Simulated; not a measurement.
# Zr4, PBE: a self-consistent calculation at fixed positions

Program: an electronic-structure code (development build), plane waves with its own PAW datasets. The cell is strained, with displaced atoms. It was generated, and needn't be a real material.

## Input

Lengths are in Å, energies in eV and positions fractional. Keys for the starting density, mixing and convergence are left out.

```yaml
crystal:
  lattice:
    - [-2.307848, -0.019634, 2.204806]
    - [2.256862, -4.599697, 2.193088]
    - [2.42023, 4.723797, 2.27792]
  atoms:
    - { symbol: Zr, position: [0.974812, 0.017408, 0.012888] }
    - { symbol: Zr, position: [0.02535, 0.537301, 0.512493] }
    - { symbol: Zr, position: [0.497491, 0.022816, 0.514641] }
    - { symbol: Zr, position: [0.516085, 0.490356, 0.013383] }
kpoints:
  mp_grid: { grid: [6, 4, 4], shift: [0.0, 0.5, 0.0] }
magnetization:
  spin_polarized: false
scf:
  occupations: { method: fermi_dirac, width: 0.0287 }
  lower_state_search: "off"
hamiltonian:
  pseudopotentials: { kind: paw }
  xc: pbe
basis:
  ecutwfc: 420
```

## Result

- Free energy: -16735.0515 eV per cell, -4183.7629 eV per atom (its zero depends on the PAW datasets)
- Energy extrapolated to zero smearing: -16735.0410 eV per cell
- Valence electrons: 48
- k-points at the start of the run: 48
- Spin: not polarised

Electrons near each atom are the smooth valence density's integral over a sphere (radii in Å: Zr 1.40). The spheres may overlap, only waves up to 11 Å⁻¹ are summed, and the values aren't ionic charges.

| Atom | Electrons |
|---|---|
| Zr 1 | 10.03 |
| Zr 2 | 10.02 |
| Zr 3 | 10.03 |
| Zr 4 | 10.03 |

Long-wave Fourier components of the smooth valence density, as its integral over the cell times exp(-iG·r), in electrons:

| h k l | d, Å | Re | Im |
|---|---|---|---|
| 0 0 1 | 5.405 | 0.01 | 0.05 |
| 0 1 0 | 5.218 | 0.12 | -0.75 |
| 0 1 -1 | 4.659 | -0.01 | -2.47 |
| 0 1 1 | 3.230 | -0.25 | -1.55 |
| 1 0 0 | 3.188 | -0.13 | 0.54 |
| 0 1 -2 | 2.841 | 0.16 | -0.32 |
| 1 0 -1 | 2.800 | -0.16 | 2.39 |
| 0 2 -1 | 2.759 | 0.33 | 3.37 |
| 1 -1 0 | 2.758 | -0.18 | -0.67 |
| 0 0 2 | 2.703 | 20.3 | -3.43 |
| 1 0 1 | 2.695 | 0.20 | 2.13 |
| 1 1 0 | 2.685 | 0.43 | 2.63 |
| 1 1 -1 | 2.645 | 19.6 | -0.86 |
| 1 -1 1 | 2.618 | 19.4 | 0.03 |

This state isn't known to be the ground state.
